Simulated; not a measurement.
# Cs2As4O6, PBE: a self-consistent calculation at fixed positions

Program: an electronic-structure code (development build), plane waves with its own PAW datasets. The cell is a known structure type with other elements put in, then strained and with its atoms displaced. It was generated, and needn't be a real material.

## Input

Lengths are in Å, energies in eV and positions fractional. Keys for the starting density, mixing and convergence are left out.

```yaml
crystal:
  lattice:
    - [2.677376, 4.606637, 0.004576]
    - [-2.674454, 4.604949, -0.004107]
    - [0.015086, 0.00047, 9.301282]
  atoms:
    - { symbol: Cs, position: [0.989649, 0.991544, 0.98285] }
    - { symbol: As, position: [0.338129, 0.296913, 0.233971] }
    - { symbol: As, position: [0.659802, 0.69407, 0.227484] }
    - { symbol: As, position: [0.342527, 0.387777, 0.780127] }
    - { symbol: As, position: [0.634537, 0.699782, 0.809895] }
    - { symbol: O, position: [0.458335, 0.523405, 0.315721] }
    - { symbol: O, position: [0.498497, 0.013039, 0.317287] }
    - { symbol: O, position: [0.050887, 0.484218, 0.32233] }
    - { symbol: O, position: [9.0e-06, 0.429187, 0.673643] }
    - { symbol: O, position: [0.476186, 0.006509, 0.694886] }
    - { symbol: O, position: [0.490979, 0.4891, 0.680009] }
    - { symbol: Cs, position: [0.980768, 0.999642, 0.500381] }
kpoints:
  mp_grid: { grid: [4, 4, 2], shift: [0.5, 0.0, 0.5] }
magnetization:
  spin_polarized: false
scf:
  occupations: { method: fermi_dirac }
  lower_state_search: "off"
hamiltonian:
  pseudopotentials: { kind: paw }
  xc: pbe
basis:
  ecutwfc: 420
```

## Result

- Free energy: -34162.3399 eV per cell, -2846.8617 eV per atom (its zero depends on the PAW datasets)
- Energy extrapolated to zero smearing: -34162.2667 eV per cell
- Valence electrons: 114
- k-points at the start of the run: 16
- Spin: not polarised

Electrons near each atom are the smooth valence density's integral over a sphere (radii in Å: Cs 1.40, As 1.40, O 0.95). The spheres may overlap, only waves up to 11 Å⁻¹ are summed, and the values aren't ionic charges.

| Atom | Electrons |
|---|---|
| Cs 1 | 6.71 |
| As 2 | 17.07 |
| As 3 | 14.89 |
| As 4 | 15.88 |
| As 5 | 14.44 |
| O 6 | 5.75 |
| O 7 | 6.17 |
| O 8 | 5.93 |
| O 9 | 5.55 |
| O 10 | 5.71 |
| O 11 | 6.08 |
| Cs 12 | 6.72 |

Long-wave Fourier components of the smooth valence density, as its integral over the cell times exp(-iG·r), in electrons:

| h k l | d, Å | Re | Im |
|---|---|---|---|
| 0 0 1 | 9.301 | -3.27 | 0.03 |
| 0 0 2 | 4.651 | -53.8 | 8.33 |
| 1 0 0 | 4.629 | -27.7 | -4.42 |
| 0 1 0 | 4.626 | -20.3 | 0.75 |
| 1 1 0 | 4.606 | -22.6 | 2.28 |
| 1 0 1 | 4.149 | -2.93 | 2.45 |
| 0 1 -1 | 4.147 | 1.62 | 8.27 |
| 1 0 -1 | 4.139 | -1.93 | 3.73 |
| 0 1 1 | 4.138 | -0.20 | 1.17 |
| 1 1 1 | 4.128 | 0.80 | 6.53 |
| 1 1 -1 | 4.127 | -1.84 | -10.3 |
| 1 0 2 | 3.285 | 35.2 | 1.81 |
| 0 1 -2 | 3.284 | 33.6 | 3.72 |
| 1 0 -2 | 3.276 | 35.2 | 9.73 |

This state isn't known to be the ground state.
